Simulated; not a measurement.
# Pb2Ti2O6, r2SCAN +U: a self-consistent calculation at fixed positions

Program: an electronic-structure code (development build), plane waves with its own PAW datasets. The cell matches entry 2107530 of the Crystallography Open Database, at 0.964 times its volume per atom.

## Input

Lengths are in Å, energies in eV and positions fractional. Keys for the starting density, mixing and convergence are left out.

```yaml
crystal:
  lattice:
    - [3.9155684, 3.9155684, 0.0]
    - [3.9155684, -3.9155684, 0.0]
    - [0.0, 0.0, 3.9155684]
  atoms:
    - { symbol: Pb, position: [0.0, 0.0, 0.0] }
    - { symbol: Pb, position: [0.5, 0.5, 0.0] }
    - { symbol: Ti, position: [0.0, 0.5, 0.5] }
    - { symbol: Ti, position: [0.5, 0.0, 0.5] }
    - { symbol: O, position: [0.25, 0.75, 0.5] }
    - { symbol: O, position: [0.75, 0.25, 0.5] }
    - { symbol: O, position: [0.25, 0.25, 0.5] }
    - { symbol: O, position: [0.75, 0.75, 0.5] }
    - { symbol: O, position: [0.0, 0.5, 0.0] }
    - { symbol: O, position: [0.5, 0.0, 0.0] }
kpoints:
  mp_grid: { grid: [3, 3, 5], shift: [0.5, 0.5, 0.5] }
magnetization:
  spin_polarized: false
scf:
  occupations: { method: fermi_dirac, width: 0.0422 }
hamiltonian:
  pseudopotentials: { kind: paw }
  xc: r2scan
  hubbard:
    projectors: all-electron-ortho-atomic
    sites: [{ species: Ti, l: d, u_eff: 1.14 }]
basis:
  ecutwfc: 500
```

## Result

- Free energy: -32269.5765 eV per cell, -3226.9577 eV per atom (its zero depends on the PAW datasets)
- Energy extrapolated to zero smearing: -32269.5765 eV per cell
- Valence electrons: 88
- k-points at the start of the run: 9
- Spin: not polarised

Electrons near each atom are the smooth valence density's integral over a sphere (radii in Å: Pb 1.40, Ti 1.40, O 0.95). The spheres may overlap, only waves up to 11 Å⁻¹ are summed, and the values aren't ionic charges.

| Atom | Electrons |
|---|---|
| Pb 1 | 11.79 |
| Pb 2 | 11.79 |
| Ti 3 | 11.93 |
| Ti 4 | 11.93 |
| O 5 | 5.76 |
| O 6 | 5.76 |
| O 7 | 5.76 |
| O 8 | 5.76 |
| O 9 | 5.76 |
| O 10 | 5.76 |

Eigenvalues of the Hubbard occupation matrices (for one spin):

- Ti 3 3d: 0.17 0.17 0.17 0.29 0.29
- Ti 4 3d: 0.17 0.17 0.17 0.29 0.29

Long-wave Fourier components of the smooth valence density, as its integral over the cell times exp(-iG·r), in electrons:

| h k l | d, Å | Re | Im |
|---|---|---|---|
| 0 0 1 | 3.916 | -8.66 | 0.00 |
| 1 1 0 | 3.916 | -8.66 | 0.00 |
| 1 -1 0 | 3.916 | -8.66 | 0.00 |
| 0 2 0 | 2.769 | 18.4 | 0.00 |
| 1 1 1 | 2.769 | 18.4 | 0.00 |
| 1 1 -1 | 2.769 | 18.4 | 0.00 |
| 1 -1 1 | 2.769 | 18.4 | 0.00 |
| 1 -1 -1 | 2.769 | 18.4 | 0.00 |
| 2 0 0 | 2.769 | 18.4 | 0.00 |
| 0 2 1 | 2.261 | 21.0 | 0.00 |
| 0 2 -1 | 2.261 | 21.0 | 0.00 |
| 2 0 1 | 2.261 | 21.0 | 0.00 |
| 2 0 -1 | 2.261 | 21.0 | 0.00 |
| 0 0 2 | 1.958 | 35.3 | 0.00 |

This state isn't known to be the ground state.
